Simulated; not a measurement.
# Sb2Mn2, a composed functional: a self-consistent calculation at fixed positions

Program: an electronic-structure code (development build), plane waves with its own PAW datasets. The cell matches entry 1539189 of the Crystallography Open Database, at 0.999 times its volume per atom.

## Input

Lengths are in Å, energies in eV and positions fractional. Keys for the starting density, mixing and convergence are left out.

```yaml
crystal:
  lattice:
    - [4.12853247, 0.0, 0.0]
    - [-2.06426623, 3.57540908, 0.0]
    - [0.0, 0.0, 5.79793906]
  atoms:
    - { symbol: Sb, position: [0.3333, 0.6667, 0.25] }
    - { symbol: Sb, position: [0.6666, 0.3333, 0.75] }
    - { symbol: Mn, position: [0.0, 0.0, 0.0], spin: 4.5 }
    - { symbol: Mn, position: [0.0, 0.0, 0.5], spin: -4.5 }
kpoints:
  mp_grid: { grid: [5, 5, 3], shift: [0, 0, 0] }
magnetization:
  spin_polarized: true
scf:
  occupations: { method: fermi_dirac, width: 0.0188 }
hamiltonian:
  pseudopotentials: { kind: paw }
  xc:
    exchange: hjs_pbesol
    correlation: pbesol
    exx: { coeff: 0.232, omega: 0.274 }
basis:
  ecutwfc: 420
```

## Result

- Free energy: -20614.9015 eV per cell, -5153.7254 eV per atom (its zero depends on the PAW datasets)
- Energy extrapolated to zero smearing: -20614.9005 eV per cell
- Valence electrons: 60
- k-points at the start of the run: 24
- Spin: collinear
- Total spin moment of the cell: about -7.7 μB

Electrons near each atom are the smooth valence density's integral over a sphere (radii in Å: Sb 1.40, Mn 1.40). The spheres may overlap, only waves up to 11 Å⁻¹ are summed, and the values aren't ionic charges. The spin moments are the program's own, from other spheres that don't overlap.

| Atom | Electrons | Spin moment, μB |
|---|---|---|
| Sb 1 | 13.23 | 0.20 |
| Sb 2 | 13.23 | 0.20 |
| Mn 3 | 14.18 | -4.08 |
| Mn 4 | 14.18 | -4.08 |

Long-wave Fourier components of the smooth valence density, as its integral over the cell times exp(-iG·r), in electrons:

| h k l | d, Å | Re | Im |
|---|---|---|---|
| 1 0 0 | 3.575 | 12.6 | 0.00 |
| 1 -1 0 | 3.575 | 12.6 | 0.00 |
| 0 1 0 | 3.575 | 12.6 | 0.00 |
| 1 0 1 | 3.043 | -15.5 | 0.00 |
| 1 0 -1 | 3.043 | 15.5 | 0.00 |
| 1 -1 1 | 3.043 | 15.5 | 0.00 |
| 1 -1 -1 | 3.043 | -15.5 | 0.00 |
| 0 1 1 | 3.043 | 15.5 | 0.00 |
| 0 1 -1 | 3.043 | -15.5 | 0.00 |
| 0 0 2 | 2.899 | 2.90 | 0.00 |
| 1 0 2 | 2.252 | 23.4 | 0.00 |
| 1 0 -2 | 2.252 | 23.4 | 0.00 |
| 1 -1 2 | 2.252 | 23.4 | 0.00 |
| 1 -1 -2 | 2.252 | 23.4 | 0.00 |

This state isn't known to be the ground state.
